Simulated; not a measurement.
# Sb5O6Yb3, r2SCAN: a self-consistent calculation at fixed positions

Program: an electronic-structure code (development build), plane waves with its own PAW datasets. The cell is a known structure type with other elements put in, at an estimated volume. It was generated, and needn't be a real material.

## Input

Lengths are in Å, energies in eV and positions fractional. Keys for the starting density, mixing and convergence are left out.

```yaml
crystal:
  lattice:
    - [-2.157841, 4.861446, 6.341038]
    - [4.315683, 0.0, 0.0]
    - [2.157841, 4.861446, -6.341038]
  atoms:
    - { symbol: Sb, position: [0.67812, 0.33069, 0.01674] }
    - { symbol: Sb, position: [0.98326, 0.33069, 0.32188] }
    - { symbol: Sb, position: [0.32188, 0.66931, 0.98326] }
    - { symbol: Sb, position: [0.01674, 0.66931, 0.67812] }
    - { symbol: O, position: [0.69303, 0.5, 0.69303] }
    - { symbol: O, position: [0.30697, 0.5, 0.30697] }
    - { symbol: Yb, position: [0.30821, 0.30821, 0.69179] }
    - { symbol: Yb, position: [0.69179, 0.69179, 0.30821] }
    - { symbol: Sb, position: [0.5, 0.0, 0.5] }
    - { symbol: O, position: [0.40492, 0.1217, 0.16152] }
    - { symbol: O, position: [0.83848, 0.1217, 0.59508] }
    - { symbol: O, position: [0.59508, 0.8783, 0.83848] }
    - { symbol: O, position: [0.16152, 0.8783, 0.40492] }
    - { symbol: Yb, position: [0.0, 0.0, 0.0] }
kpoints:
  mp_grid: { grid: [3, 5, 3], shift: [0.5, 0.5, 0.5] }
magnetization:
  spin_polarized: false
scf:
  occupations: { method: fermi_dirac, width: 0.0508 }
  lower_state_search: standard
hamiltonian:
  pseudopotentials: { kind: paw }
  xc: r2scan
basis:
  ecutwfc: 500
```

## Result

- Free energy: -77313.0736 eV per cell, -5522.3624 eV per atom (its zero depends on the PAW datasets)
- Energy extrapolated to zero smearing: -77313.0252 eV per cell
- Valence electrons: 183
- k-points at the start of the run: 16
- Spin: not polarised

Electrons near each atom are the smooth valence density's integral over a sphere (radii in Å: Sb 1.40, O 0.95, Yb 1.40). The spheres may overlap, only waves up to 11 Å⁻¹ are summed, and the values aren't ionic charges.

| Atom | Electrons |
|---|---|
| Sb 1 | 12.93 |
| Sb 2 | 12.93 |
| Sb 3 | 12.93 |
| Sb 4 | 12.93 |
| O 5 | 5.39 |
| O 6 | 5.39 |
| Yb 7 | 21.99 |
| Yb 8 | 21.99 |
| Sb 9 | 12.72 |
| O 10 | 5.43 |
| O 11 | 5.43 |
| O 12 | 5.43 |
| O 13 | 5.43 |
| Yb 14 | 21.89 |

Long-wave Fourier components of the smooth valence density, as its integral over the cell times exp(-iG·r), in electrons:

| h k l | d, Å | Re | Im |
|---|---|---|---|
| 0 0 1 | 7.716 | 0.45 | 0.00 |
| 1 0 0 | 7.716 | 0.45 | 0.00 |
| 1 0 -1 | 6.341 | -12.6 | 0.00 |
| 1 0 1 | 4.861 | 28.3 | 0.00 |
| 0 1 0 | 4.086 | -0.29 | 0.00 |
| 1 -1 -1 | 4.086 | -0.29 | 0.00 |
| 0 1 1 | 3.945 | 20.3 | 0.00 |
| 1 -1 0 | 3.945 | 20.3 | 0.00 |
| 1 0 -2 | 3.877 | 15.9 | 0.00 |
| 2 0 -1 | 3.877 | 15.9 | 0.00 |
| 0 0 2 | 3.858 | 0.26 | 0.00 |
| 2 0 0 | 3.858 | 0.26 | 0.00 |
| 1 -1 -2 | 3.349 | -3.18 | 0.00 |
| 2 -1 -1 | 3.349 | -3.18 | 0.00 |

This state isn't known to be the ground state.
